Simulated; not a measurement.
# FeSiCu2S4, RPBE +U: a self-consistent calculation at fixed positions

Program: an electronic-structure code (development build), plane waves with its own PAW datasets. The cell is a known structure type with other elements put in, at an estimated volume. It was generated, and needn't be a real material.

## Input

Lengths are in Å, energies in eV and positions fractional. Keys for the starting density, mixing and convergence are left out.

```yaml
crystal:
  lattice:
    - [0.0, 5.247773, 0.0]
    - [5.247773, 0.0, 0.0]
    - [2.623886, 2.623886, -5.141709]
  atoms:
    - { symbol: Fe, position: [0.0, 0.0, 0.0], spin: 4.0 }
    - { symbol: Si, position: [0.5, 0.5, 0.0] }
    - { symbol: Cu, position: [0.75, 0.25, 0.5], spin: 1.0 }
    - { symbol: Cu, position: [0.25, 0.75, 0.5], spin: 1.0 }
    - { symbol: S, position: [0.3931, 0.3931, 0.7534] }
    - { symbol: S, position: [0.6069, 0.1465, 0.2466] }
    - { symbol: S, position: [0.8535, 0.8535, 0.7534] }
    - { symbol: S, position: [0.1465, 0.6069, 0.2466] }
kpoints:
  mp_grid: { grid: [4, 4, 4], shift: [0.0, 0.0, 0.5] }
magnetization:
  spin_polarized: true
scf:
  occupations: { method: methfessel_paxton, width: 0.1276 }
hamiltonian:
  pseudopotentials: { kind: paw }
  xc: rpbe
  hubbard:
    projectors: atomic
    sites:
      - { species: Cu, l: d, u_eff: 3.6 }
      - { species: Fe, l: d, u_eff: 6.5 }
    double_counting: amf
basis:
  ecutwfc: 420
```

## Result

- Free energy: -22014.0390 eV per cell, -2751.7549 eV per atom (its zero depends on the PAW datasets)
- Energy extrapolated to zero smearing: -22014.0390 eV per cell
- Valence electrons: 82
- k-points at the start of the run: 32 (the crystal's symmetry wasn't imposed)
- Spin: collinear, with every site's spin moment under 0.01 μB

Electrons near each atom are the smooth valence density's integral over a sphere (radii in Å: Fe 1.40, Si 1.40, Cu 1.40, S 1.32). The spheres may overlap, only waves up to 11 Å⁻¹ are summed, and the values aren't ionic charges.

| Atom | Electrons |
|---|---|
| Fe 1 | 15.26 |
| Si 2 | 4.16 |
| Cu 3 | 18.87 |
| Cu 4 | 18.87 |
| S 5 | 5.65 |
| S 6 | 5.65 |
| S 7 | 5.65 |
| S 8 | 5.65 |

Long-wave Fourier components of the smooth valence density, as the integral over the cell of the density times exp(-iG·r), in electrons:

| h k l | d, Å | Re | Im |
|---|---|---|---|
| 0 0 1 | 5.142 | -17.6 | 0.00 |
| 0 1 0 | 4.674 | 9.73 | 0.00 |
| 1 0 0 | 4.674 | 9.72 | 0.00 |
| 0 1 1 | 4.674 | 9.73 | 0.00 |
| 1 0 1 | 4.674 | 9.72 | 0.00 |
| 1 -1 0 | 3.711 | -17.4 | 0.00 |
| 1 1 1 | 3.711 | -17.4 | 0.00 |
| 1 1 0 | 3.009 | 41.5 | 10.5 |
| 1 -1 1 | 3.009 | 41.5 | 10.5 |
| 1 -1 -1 | 3.009 | 41.5 | -10.5 |
| 1 1 2 | 3.009 | 41.5 | -10.5 |
| 0 1 -1 | 2.870 | 11.0 | 0.00 |
| 1 0 -1 | 2.870 | 11.0 | 0.00 |
| 0 1 2 | 2.870 | 11.0 | 0.00 |

This state isn't known to be the ground state.
